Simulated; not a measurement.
# S2, PBE: a self-consistent calculation at fixed positions

Program: an electronic-structure code (development build), plane waves with its own PAW datasets. The system is an isolated atom, molecule or cluster in a periodic box.

## Input

Lengths are in Å, energies in eV and positions fractional. Keys for the starting density, mixing and convergence are left out.

```yaml
crystal:
  lattice:
    - [8.844195, 0.0, 0.0]
    - [0.0, 7.42866, 0.0]
    - [0.0, 0.0, 7.415665]
  atoms:
    - { symbol: S, position: [0.512871, 0.952198, 0.361128] }
    - { symbol: S, position: [0.370711, 0.759402, 0.622881] }
kpoints:
  mp_grid: { grid: [1, 1, 1], shift: [0.0, 0.0, 0.0] }
magnetization:
  spin_polarized: false
scf:
  occupations: { method: fermi_dirac }
  lower_state_search: "off"
hamiltonian:
  pseudopotentials: { kind: paw }
  xc: pbe
basis:
  ecutwfc: 420
```

## Result

- Free energy: -1799.5651 eV per cell, -899.7825 eV per atom (its zero depends on the PAW datasets)
- Energy extrapolated to zero smearing: -1799.4261 eV per cell
- Valence electrons: 12
- k-points at the start of the run: 1
- Spin: not polarised

Electrons near each atom are the smooth valence density's integral over a sphere (radii in Å: S 1.32). The spheres may overlap, only waves up to 11 Å⁻¹ are summed, and the values aren't ionic charges.

| Atom | Electrons |
|---|---|
| S 1 | 4.71 |
| S 2 | 4.71 |

Long-wave Fourier components of the smooth valence density, as its integral over the cell times exp(-iG·r), in electrons:

| h k l | d, Å | Re | Im |
|---|---|---|---|
| 1 0 0 | 8.844 | -9.10 | -3.49 |
| 0 1 0 | 7.429 | 5.26 | 6.71 |
| 0 0 1 | 7.416 | -7.10 | -0.36 |
| 1 1 0 | 5.688 | -1.39 | -4.51 |
| 1 -1 0 | 5.688 | -7.83 | 4.70 |
| 1 0 1 | 5.683 | 7.88 | 3.48 |
| 1 0 -1 | 5.683 | 2.76 | 0.90 |
| 0 1 1 | 5.248 | -4.98 | -7.05 |
| 0 1 -1 | 5.248 | -0.92 | -1.06 |
| 1 1 1 | 4.513 | 1.91 | 7.51 |
| 1 1 -1 | 4.513 | -0.80 | -2.18 |
| 1 -1 1 | 4.513 | 4.00 | -2.13 |
| 1 -1 -1 | 4.513 | 5.26 | -3.52 |
| 2 0 0 | 4.422 | 3.72 | 3.34 |

This state isn't known to be the ground state.
